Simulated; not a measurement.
# Th6Ga4, r2SCAN: a self-consistent calculation at fixed positions

Program: an electronic-structure code (development build), plane waves with its own PAW datasets. The cell is strained, with displaced atoms. It was generated, and needn't be a real material.

## Input

Lengths are in Å, energies in eV and positions fractional. Keys for the starting density, mixing and convergence are left out.

```yaml
crystal:
  lattice:
    - [8.36361, -0.022311, -0.077675]
    - [-0.022311, 8.138744, 0.096024]
    - [-0.041012, 0.050701, 4.257671]
  atoms:
    - { symbol: Th, position: [0.018996, 0.967195, 0.038733] }
    - { symbol: Th, position: [0.498397, 0.49893, 0.00494] }
    - { symbol: Ga, position: [0.383434, 0.872188, 0.024847] }
    - { symbol: Ga, position: [0.123231, 0.381649, 0.012598] }
    - { symbol: Ga, position: [0.608681, 0.149016, 0.996508] }
    - { symbol: Ga, position: [0.885925, 0.60127, 0.057524] }
    - { symbol: Th, position: [0.177924, 0.698054, 0.584645] }
    - { symbol: Th, position: [0.309178, 0.206287, 0.485748] }
    - { symbol: Th, position: [0.833025, 0.293963, 0.52642] }
    - { symbol: Th, position: [0.701473, 0.844598, 0.49073] }
kpoints:
  mp_grid: { grid: [2, 3, 4], shift: [0.5, 0.5, 0.5] }
magnetization:
  spin_polarized: false
scf:
  occupations: { method: fermi_dirac }
  lower_state_search: "off"
hamiltonian:
  pseudopotentials: { kind: paw }
  xc: r2scan
basis:
  ecutwfc: 500
```

## Result

- Free energy: -94631.7428 eV per cell, -9463.1743 eV per atom (its zero depends on the PAW datasets)
- Energy extrapolated to zero smearing: -94631.5497 eV per cell
- Valence electrons: 124
- k-points at the start of the run: 12
- Spin: not polarised

Electrons near each atom are the smooth valence density's integral over a sphere (radii in Å: Th 1.40, Ga 1.40). The spheres may overlap, only waves up to 11 Å⁻¹ are summed, and the values aren't ionic charges.

| Atom | Electrons |
|---|---|
| Th 1 | 8.59 |
| Th 2 | 8.49 |
| Ga 3 | 12.07 |
| Ga 4 | 12.17 |
| Ga 5 | 12.11 |
| Ga 6 | 12.08 |
| Th 7 | 8.54 |
| Th 8 | 8.47 |
| Th 9 | 8.45 |
| Th 10 | 8.42 |

Long-wave Fourier components of the smooth valence density, as its integral over the cell times exp(-iG·r), in electrons:

| h k l | d, Å | Re | Im |
|---|---|---|---|
| 1 0 0 | 8.362 | 2.12 | -2.44 |
| 0 1 0 | 8.137 | -0.90 | -1.57 |
| 1 -1 0 | 5.847 | -14.0 | -2.07 |
| 1 1 0 | 5.817 | -10.6 | 3.56 |
| 0 0 1 | 4.256 | 29.9 | -4.43 |
| 2 0 0 | 4.181 | 0.45 | -0.17 |
| 0 2 0 | 4.069 | -5.52 | 5.52 |
| 1 0 -1 | 3.822 | -4.48 | -0.99 |
| 0 1 1 | 3.809 | -2.89 | 0.30 |
| 1 0 1 | 3.765 | -0.28 | -3.91 |
| 0 1 -1 | 3.735 | -5.14 | 0.39 |
| 2 -1 0 | 3.727 | 12.0 | -2.05 |
| 2 1 0 | 3.711 | -14.5 | -1.06 |
| 1 -2 0 | 3.666 | -10.8 | -0.16 |

This state isn't known to be the ground state.
